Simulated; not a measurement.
# Ge2Ag2Ba, PBEsol with spin-orbit coupling: a self-consistent calculation at fixed positions

Program: an electronic-structure code (development build), plane waves with its own PAW datasets. The cell is strained, with displaced atoms. It was generated, and needn't be a real material.

## Input

Lengths are in Å, energies in eV and positions fractional. Keys for the starting density, mixing and convergence are left out.

```yaml
crystal:
  lattice:
    - [-0.001475, 4.639161, -0.004945]
    - [4.657793, -0.001475, 0.004176]
    - [2.323286, 2.324614, -5.416466]
  atoms:
    - { symbol: Ge, position: [0.379995, 0.47053, 0.227494] }
    - { symbol: Ge, position: [0.551461, 0.671765, 0.774928] }
    - { symbol: Ag, position: [0.719462, 0.287637, 0.53649] }
    - { symbol: Ag, position: [0.301752, 0.668499, 0.474619] }
    - { symbol: Ba, position: [0.015069, 0.050352, 0.994957] }
kpoints:
  mp_grid: { grid: [4, 4, 4], shift: [0.5, 0.5, 0.5] }
magnetization:
  noncollinear: true
  spin_orbit: true
scf:
  occupations: { method: fermi_dirac, width: 0.0254 }
hamiltonian:
  pseudopotentials: { kind: paw_fr }
  xc: pbesol
basis:
  ecutwfc: 420
```

## Result

- Free energy: -29423.1762 eV per cell, -5884.6352 eV per atom (its zero depends on the PAW datasets)
- Energy extrapolated to zero smearing: -29423.1750 eV per cell
- Valence electrons: 76
- k-points at the start of the run: 32
- Spin: spinor wavefunctions, with every site's spin moment under 0.01 μB

Electrons near each atom are the smooth valence density's integral over a sphere (radii in Å: Ge 1.40, Ag 1.40, Ba 1.40). The spheres may overlap, only waves up to 11 Å⁻¹ are summed, and the values aren't ionic charges.

| Atom | Electrons |
|---|---|
| Ge 1 | 13.52 |
| Ge 2 | 12.95 |
| Ag 3 | 18.12 |
| Ag 4 | 18.54 |
| Ba 5 | 7.40 |

Long-wave Fourier components of the smooth valence density, as its integral over the cell times exp(-iG·r), in electrons:

| h k l | d, Å | Re | Im |
|---|---|---|---|
| 0 0 1 | 5.416 | -22.0 | 1.33 |
| 0 1 0 | 4.282 | -22.4 | 4.65 |
| 0 1 1 | 4.276 | 7.36 | 7.22 |
| 1 0 1 | 4.268 | -6.67 | -3.58 |
| 1 0 0 | 4.261 | -21.4 | -4.16 |
| 1 -1 0 | 3.288 | -1.35 | 17.7 |
| 1 1 1 | 3.286 | -2.76 | -7.07 |
| 0 1 -1 | 2.856 | 15.0 | -4.00 |
| 1 0 2 | 2.852 | 18.6 | 1.98 |
| 0 1 2 | 2.851 | -3.76 | -6.97 |
| 1 0 -1 | 2.846 | 20.6 | 0.83 |
| 1 -1 1 | 2.814 | 24.8 | -3.75 |
| 1 1 2 | 2.810 | 21.9 | -0.49 |
| 1 1 0 | 2.809 | 33.5 | -1.12 |

This state isn't known to be the ground state.
